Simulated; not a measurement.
# O8F2Li2Os, PBEsol: a self-consistent calculation at fixed positions

Program: an electronic-structure code (development build), plane waves with its own PAW datasets. The cell is a crystal's, with a point defect. It was generated, and needn't be a real material.

## Input

Lengths are in Å, energies in eV and positions fractional. Keys for the starting density, mixing and convergence are left out.

```yaml
crystal:
  lattice:
    - [4.908992, -0.009341, 0.006394]
    - [2.196808, 4.93776, 0.000142]
    - [0.410448, 1.90932, 5.343535]
  atoms:
    - { symbol: O, position: [0.252502, 0.260034, 0.076199], spin: 0.0 }
    - { symbol: O, position: [0.767157, 0.708273, 0.913382], spin: 0.0 }
    - { symbol: F, position: [0.299478, 0.88145, 0.363507], spin: 0.0 }
    - { symbol: F, position: [0.758001, 0.022682, 0.665293], spin: 0.0 }
    - { symbol: Li, position: [0.503507, 0.512563, 0.006339], spin: 0.0 }
    - { symbol: O, position: [0.852792, 0.26552, 0.345897], spin: 0.0 }
    - { symbol: O, position: [0.155231, 0.753623, 0.666995], spin: 0.0 }
    - { symbol: Os, position: [0.989913, 0.519102, 0.205723], spin: 2.0 }
    - { symbol: Li, position: [0.06436, 0.43432, 0.759915], spin: 0.0 }
    - { symbol: O, position: [0.271912, 0.703734, 0.200741], spin: 0.0 }
    - { symbol: O, position: [0.824129, 0.230719, 0.815466], spin: 0.0 }
    - { symbol: O, position: [0.679902, 0.780952, 0.436651], spin: 0.0 }
    - { symbol: O, position: [0.339735, 0.226586, 0.570829], spin: 0.0 }
kpoints:
  mp_grid: { grid: [4, 4, 4], shift: [0.5, 0.5, 0.5] }
magnetization:
  spin_polarized: true
scf:
  occupations: { method: cold, width: 0.0328 }
hamiltonian:
  pseudopotentials: { kind: paw }
  xc: pbesol
basis:
  ecutwfc: 420
```

## Result

- Free energy: -17714.8061 eV per cell, -1362.6774 eV per atom (its zero depends on the PAW datasets)
- Energy extrapolated to zero smearing: -17714.8064 eV per cell
- Valence electrons: 84
- k-points at the start of the run: 32
- Spin: collinear
- Total spin moment of the cell: about -0.1 μB

Electrons near each atom are the smooth valence density's integral over a sphere (radii in Å: O 0.95, F 0.96, Li 1.40, Os 1.40). The spheres may overlap, only waves up to 11 Å⁻¹ are summed, and the values aren't ionic charges. The spin moments are the program's own, from other spheres that don't overlap.

| Atom | Electrons | Spin moment, μB |
|---|---|---|
| O 1 | 5.65 | 0.09 |
| O 2 | 5.67 | 0.03 |
| F 3 | 6.52 | 0.12 |
| F 4 | 6.48 | 0.02 |
| Li 5 | 3.76 | 0.00 |
| O 6 | 5.69 | 0.01 |
| O 7 | 5.26 | 1.05 |
| Os 8 | 16.09 | 0.07 |
| Li 9 | 4.61 | 0.00 |
| O 10 | 5.55 | -0.02 |
| O 11 | 5.28 | -0.06 |
| O 12 | 5.30 | -0.43 |
| O 13 | 5.25 | -1.01 |

Long-wave Fourier components of the smooth valence density, as its integral over the cell times exp(-iG·r), in electrons:

| h k l | d, Å | Re | Im |
|---|---|---|---|
| 0 0 1 | 5.344 | -3.58 | -8.67 |
| 0 1 0 | 4.654 | -6.88 | 3.46 |
| 1 0 0 | 4.477 | 13.1 | -0.15 |
| 0 1 1 | 4.297 | -8.40 | 10.4 |
| 1 1 0 | 4.181 | -9.66 | -0.40 |
| 1 1 1 | 3.744 | -15.6 | 6.54 |
| 1 0 -1 | 3.563 | 14.6 | 3.97 |
| 1 0 1 | 3.314 | -6.31 | -3.14 |
| 0 1 -1 | 3.040 | -17.0 | -12.0 |
| 1 1 -1 | 2.974 | 7.03 | -5.76 |
| 0 1 2 | 2.751 | 1.24 | 2.24 |
| 1 -1 0 | 2.723 | -11.5 | 4.64 |
| 1 -1 -1 | 2.704 | 7.24 | -10.2 |
| 0 0 2 | 2.672 | -9.59 | -2.59 |

This state isn't known to be the ground state.
